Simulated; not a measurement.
# Rh2Tl4, r2SCAN: a self-consistent calculation at fixed positions

Program: an electronic-structure code (development build), plane waves with its own PAW datasets. The cell is disordered. It was generated, and needn't be a real material.

## Input

Lengths are in Å, energies in eV and positions fractional. Keys for the starting density, mixing and convergence are left out.

```yaml
crystal:
  lattice:
    - [5.92836, 0.037607, 0.377452]
    - [-0.378557, 5.045094, -1.076173]
    - [-1.372607, -0.124386, 4.948759]
  atoms:
    - { symbol: Rh, position: [0.023118, 0.404801, 0.211723] }
    - { symbol: Rh, position: [0.676164, 0.798347, 0.145587] }
    - { symbol: Tl, position: [0.26703, 0.443765, 0.781968] }
    - { symbol: Tl, position: [0.645274, 0.4032, 0.493073] }
    - { symbol: Tl, position: [0.26286, 0.954333, 0.348886] }
    - { symbol: Tl, position: [0.91066, 0.94992, 0.732194] }
kpoints:
  mp_grid: { grid: [3, 4, 4], shift: [0.0, 0.0, 0.5] }
magnetization:
  spin_polarized: false
scf:
  occupations: { method: cold, width: 0.1358 }
  lower_state_search: "off"
hamiltonian:
  pseudopotentials: { kind: paw }
  xc: r2scan
basis:
  ecutwfc: 500
```

## Result

- Free energy: -58662.4376 eV per cell, -9777.0729 eV per atom (its zero depends on the PAW datasets)
- Energy extrapolated to zero smearing: -58662.4370 eV per cell
- Valence electrons: 86
- k-points at the start of the run: 24
- Spin: not polarised

Electrons near each atom are the smooth valence density's integral over a sphere (radii in Å: Rh 1.40, Tl 1.40). The spheres may overlap, only waves up to 11 Å⁻¹ are summed, and the values aren't ionic charges.

| Atom | Electrons |
|---|---|
| Rh 1 | 16.01 |
| Rh 2 | 15.96 |
| Tl 3 | 11.32 |
| Tl 4 | 11.31 |
| Tl 5 | 11.30 |
| Tl 6 | 11.30 |

Long-wave Fourier components of the smooth valence density, as its integral over the cell times exp(-iG·r), in electrons:

| h k l | d, Å | Re | Im |
|---|---|---|---|
| 1 0 0 | 5.766 | 8.59 | 4.07 |
| 0 1 0 | 5.022 | -6.08 | 2.32 |
| 0 0 1 | 4.897 | -2.84 | -14.0 |
| 1 0 -1 | 4.238 | -0.06 | 3.04 |
| 1 -1 0 | 4.051 | 9.67 | 10.9 |
| 0 1 -1 | 3.986 | -5.32 | 7.49 |
| 1 1 0 | 3.568 | -10.4 | -3.55 |
| 1 1 -1 | 3.416 | 7.31 | -15.9 |
| 1 0 1 | 3.373 | 7.83 | 1.68 |
| 0 1 1 | 3.166 | 3.68 | 8.30 |
| 1 -1 1 | 3.157 | 3.51 | 32.8 |
| 1 -1 -1 | 3.087 | 4.27 | 4.83 |
| 2 0 0 | 2.883 | -8.05 | -9.30 |
| 2 0 -1 | 2.776 | 17.9 | 2.29 |

This state isn't known to be the ground state.
